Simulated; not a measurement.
# Ce2Cu8P6, PBE: a self-consistent calculation at fixed positions

Program: an electronic-structure code (development build), plane waves with its own PAW datasets. The cell is a known structure type with other elements put in, then strained and with its atoms displaced. It was generated, and needn't be a real material.

## Input

Lengths are in Å, energies in eV and positions fractional. Keys for the starting density, mixing and convergence are left out.

```yaml
crystal:
  lattice:
    - [5.669027, -0.006184, 0.017072]
    - [-0.006184, 5.716147, 0.031586]
    - [0.021688, 0.040126, 7.168488]
  atoms:
    - { symbol: Ce, position: [0.224993, 0.240522, 0.998848] }
    - { symbol: Ce, position: [0.726164, 0.739427, 0.936169] }
    - { symbol: Cu, position: [0.50718, 0.0474, 0.660868] }
    - { symbol: Cu, position: [0.523869, 0.487989, 0.691046] }
    - { symbol: Cu, position: [0.009158, 0.475265, 0.662012] }
    - { symbol: Cu, position: [0.990718, 0.993908, 0.647845] }
    - { symbol: Cu, position: [0.994125, 0.989952, 0.293681] }
    - { symbol: Cu, position: [0.999251, 0.519602, 0.301787] }
    - { symbol: Cu, position: [0.541435, 0.553866, 0.339752] }
    - { symbol: Cu, position: [0.523404, 0.966307, 0.318076] }
    - { symbol: P, position: [0.758923, 0.250498, 0.844617] }
    - { symbol: P, position: [0.220923, 0.725363, 0.812526] }
    - { symbol: P, position: [0.231734, 0.757894, 0.131862] }
    - { symbol: P, position: [0.756586, 0.262718, 0.172664] }
    - { symbol: P, position: [0.255666, 0.207673, 0.503945] }
    - { symbol: P, position: [0.775664, 0.704728, 0.508037] }
kpoints:
  mp_grid: { grid: [3, 3, 3], shift: [0.5, 0.5, 0.0] }
magnetization:
  spin_polarized: false
scf:
  occupations: { method: fermi_dirac }
  lower_state_search: "off"
hamiltonian:
  pseudopotentials: { kind: paw }
  xc: pbe
basis:
  ecutwfc: 420
```

## Result

- Free energy: -70691.3751 eV per cell, -4418.2109 eV per atom (its zero depends on the PAW datasets)
- Energy extrapolated to zero smearing: -70691.1684 eV per cell
- Valence electrons: 206
- k-points at the start of the run: 14
- Spin: not polarised

Electrons near each atom are the smooth valence density's integral over a sphere (radii in Å: Ce 1.40, Cu 1.40, P 1.39). The spheres may overlap, only waves up to 11 Å⁻¹ are summed, and the values aren't ionic charges.

| Atom | Electrons |
|---|---|
| Ce 1 | 9.45 |
| Ce 2 | 9.51 |
| Cu 3 | 19.15 |
| Cu 4 | 19.18 |
| Cu 5 | 19.26 |
| Cu 6 | 19.09 |
| Cu 7 | 19.00 |
| Cu 8 | 19.10 |
| Cu 9 | 19.05 |
| Cu 10 | 18.81 |
| P 11 | 5.07 |
| P 12 | 4.96 |
| P 13 | 4.95 |
| P 14 | 4.91 |
| P 15 | 5.12 |
| P 16 | 5.51 |

Long-wave Fourier components of the smooth valence density, as its integral over the cell times exp(-iG·r), in electrons:

| h k l | d, Å | Re | Im |
|---|---|---|---|
| 0 0 1 | 7.168 | -44.6 | 0.61 |
| 0 1 0 | 5.716 | -0.64 | 4.19 |
| 1 0 0 | 5.669 | 2.95 | 11.2 |
| 0 1 1 | 4.493 | 12.6 | -6.97 |
| 1 0 1 | 4.460 | 3.49 | -10.8 |
| 0 1 -1 | 4.445 | -15.6 | 3.32 |
| 1 0 -1 | 4.433 | 0.76 | -0.15 |
| 1 -1 0 | 4.029 | 9.17 | -0.83 |
| 1 1 0 | 4.021 | -9.65 | -5.83 |
| 0 0 2 | 3.584 | -61.7 | -6.38 |
| 1 1 1 | 3.525 | -8.51 | 2.27 |
| 1 -1 -1 | 3.518 | -5.31 | -1.09 |
| 1 -1 1 | 3.507 | 8.07 | 4.65 |
| 1 1 -1 | 3.489 | 8.61 | -1.78 |

This state isn't known to be the ground state.
